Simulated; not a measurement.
# ZrCo3B2, a composed functional: a self-consistent calculation at fixed positions

Program: an electronic-structure code (development build), plane waves with its own PAW datasets. The cell is strained, with displaced atoms. It was generated, and needn't be a real material.

## Input

Lengths are in Å, energies in eV and positions fractional. Keys for the starting density, mixing and convergence are left out.

```yaml
crystal:
  lattice:
    - [2.475729, 4.23654, 0.030007]
    - [-2.408399, 4.197667, -0.000775]
    - [0.019261, 0.010561, 3.094978]
  atoms:
    - { symbol: Zr, position: [0.984002, 0.984606, 0.990891] }
    - { symbol: Co, position: [0.468438, 0.486914, 0.507149], spin: 3.0 }
    - { symbol: Co, position: [0.531977, 0.002384, 0.523802], spin: 3.0 }
    - { symbol: Co, position: [0.981705, 0.503752, 0.543607], spin: 3.0 }
    - { symbol: B, position: [0.326753, 0.349727, 0.031075] }
    - { symbol: B, position: [0.680409, 0.656199, 0.000875] }
kpoints:
  mp_grid: { grid: [3, 3, 4], shift: [0, 0, 0] }
magnetization:
  spin_polarized: true
scf:
  occupations: { method: fermi_dirac }
hamiltonian:
  pseudopotentials: { kind: paw }
  xc:
    exchange: pbe
    correlation: pbe
    exx: { coeff: 0.109, omega: 0.208 }
basis:
  ecutwfc: 420
```

## Result

The hybrid ran on the mesh above. Its free energy and density were then corrected to a 4×4×6 mesh, by adding the change that a PBE run showed between the two meshes.

- Free energy: -19874.1357 eV per cell, -3312.3559 eV per atom (its zero depends on the PAW datasets)
- Valence electrons: 69
- k-points at the start of the run: 19
- Spin: collinear, with every site's spin moment under 0.01 μB

Electrons near each atom are the smooth valence density's integral over a sphere (radii in Å: Zr 1.40, Co 1.39, B 1.15). The spheres may overlap, only waves up to 11 Å⁻¹ are summed, and the values aren't ionic charges.

| Atom | Electrons |
|---|---|
| Zr 1 | 10.03 |
| Co 2 | 17.64 |
| Co 3 | 17.51 |
| Co 4 | 17.60 |
| B 5 | 3.19 |
| B 6 | 3.06 |

Long-wave Fourier components of the smooth valence density, as its integral over the cell times exp(-iG·r), in electrons:

| h k l | d, Å | Re | Im |
|---|---|---|---|
| 1 0 0 | 4.255 | -7.75 | 2.59 |
| 1 1 0 | 4.217 | -8.67 | 7.53 |
| 0 1 0 | 4.197 | -8.69 | -0.23 |
| 0 0 1 | 3.095 | -29.0 | 6.06 |
| 1 0 1 | 2.520 | 14.3 | 0.52 |
| 1 1 1 | 2.503 | 14.4 | -7.56 |
| 0 1 -1 | 2.500 | 14.7 | 2.83 |
| 1 1 -1 | 2.487 | 14.5 | 0.27 |
| 1 0 -1 | 2.486 | 15.7 | -2.05 |
| 0 1 1 | 2.482 | 14.2 | -0.21 |
| 2 1 0 | 2.453 | -4.63 | -10.9 |
| 1 -1 0 | 2.442 | -4.79 | 1.83 |
| 1 2 0 | 2.420 | -4.23 | 0.47 |
| 2 0 0 | 2.128 | 31.0 | 3.08 |

This state isn't known to be the ground state.
